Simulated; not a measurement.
# SnCl2N2H4, r2SCAN: a self-consistent calculation at fixed positions

Program: an electronic-structure code (development build), plane waves with its own PAW datasets. The cell is a known structure type with other elements put in, at an estimated volume, with no exact symmetry. It was generated, and needn't be a real material.

## Input

Lengths are in Å, energies in eV and positions fractional. Keys for the starting density, mixing and convergence are left out.

```yaml
crystal:
  lattice:
    - [-0.02996128, 3.76457396, 0.0304895]
    - [6.1157432, -1.93159544, -0.07882277]
    - [1.61544115, -0.05813074, -5.36551513]
  atoms:
    - { symbol: Sn, position: [0.985353, 0.997646, 0.00275] }
    - { symbol: Cl, position: [0.884332, 0.764665, 0.750686] }
    - { symbol: Cl, position: [0.129806, 0.243808, 0.242908] }
    - { symbol: "N", position: [0.590781, 0.21932, 0.757073] }
    - { symbol: "N", position: [0.371077, 0.763938, 0.232161] }
    - { symbol: H, position: [0.60108, 0.2057, 0.567276] }
    - { symbol: H, position: [0.407821, 0.795108, 0.417189] }
    - { symbol: H, position: [0.696185, 0.398234, 0.764889] }
    - { symbol: H, position: [0.307254, 0.593993, 0.218528] }
kpoints:
  mp_grid: { grid: [5, 3, 4], shift: [0.0, 0.5, 0.5] }
magnetization:
  spin_polarized: false
scf:
  occupations: { method: fermi_dirac }
  lower_state_search: "off"
hamiltonian:
  pseudopotentials: { kind: paw }
  xc: r2scan
basis:
  ecutwfc: 500
```

## Result

- Free energy: -9042.5769 eV per cell, -1004.7308 eV per atom (its zero depends on the PAW datasets)
- Energy extrapolated to zero smearing: -9042.5769 eV per cell
- Valence electrons: 42
- k-points at the start of the run: 30
- Spin: not polarised

Electrons near each atom are the smooth valence density's integral over a sphere (radii in Å: Sn 1.40, Cl 1.28, N 1.02, H 0.66). The spheres may overlap, only waves up to 11 Å⁻¹ are summed, and the values aren't ionic charges.

| Atom | Electrons |
|---|---|
| Sn 1 | 12.13 |
| Cl 2 | 6.31 |
| Cl 3 | 6.30 |
| N 4 | 5.03 |
| N 5 | 5.05 |
| H 6 | 0.82 |
| H 7 | 0.80 |
| H 8 | 0.81 |
| H 9 | 0.86 |

Long-wave Fourier components of the smooth valence density, as its integral over the cell times exp(-iG·r), in electrons:

| h k l | d, Å | Re | Im |
|---|---|---|---|
| 0 1 0 | 5.823 | 12.8 | 0.19 |
| 0 0 1 | 5.348 | 11.1 | -0.18 |
| 0 1 1 | 4.698 | 9.71 | 0.87 |
| 1 -1 0 | 3.592 | 8.53 | 0.24 |
| 1 0 0 | 3.571 | 7.87 | -0.11 |
| 0 1 -1 | 3.459 | 8.09 | -0.17 |
| 1 -1 -1 | 3.143 | -2.44 | 0.85 |
| 1 0 1 | 3.079 | -2.13 | -0.05 |
| 0 2 1 | 2.954 | 8.28 | 0.31 |
| 0 2 0 | 2.912 | -5.88 | -0.07 |
| 1 0 -1 | 2.871 | 18.0 | 0.76 |
| 1 -1 1 | 2.844 | 18.0 | 0.94 |
| 0 1 2 | 2.762 | 7.07 | -0.10 |
| 1 -2 0 | 2.717 | 8.43 | 0.44 |

This state isn't known to be the ground state.
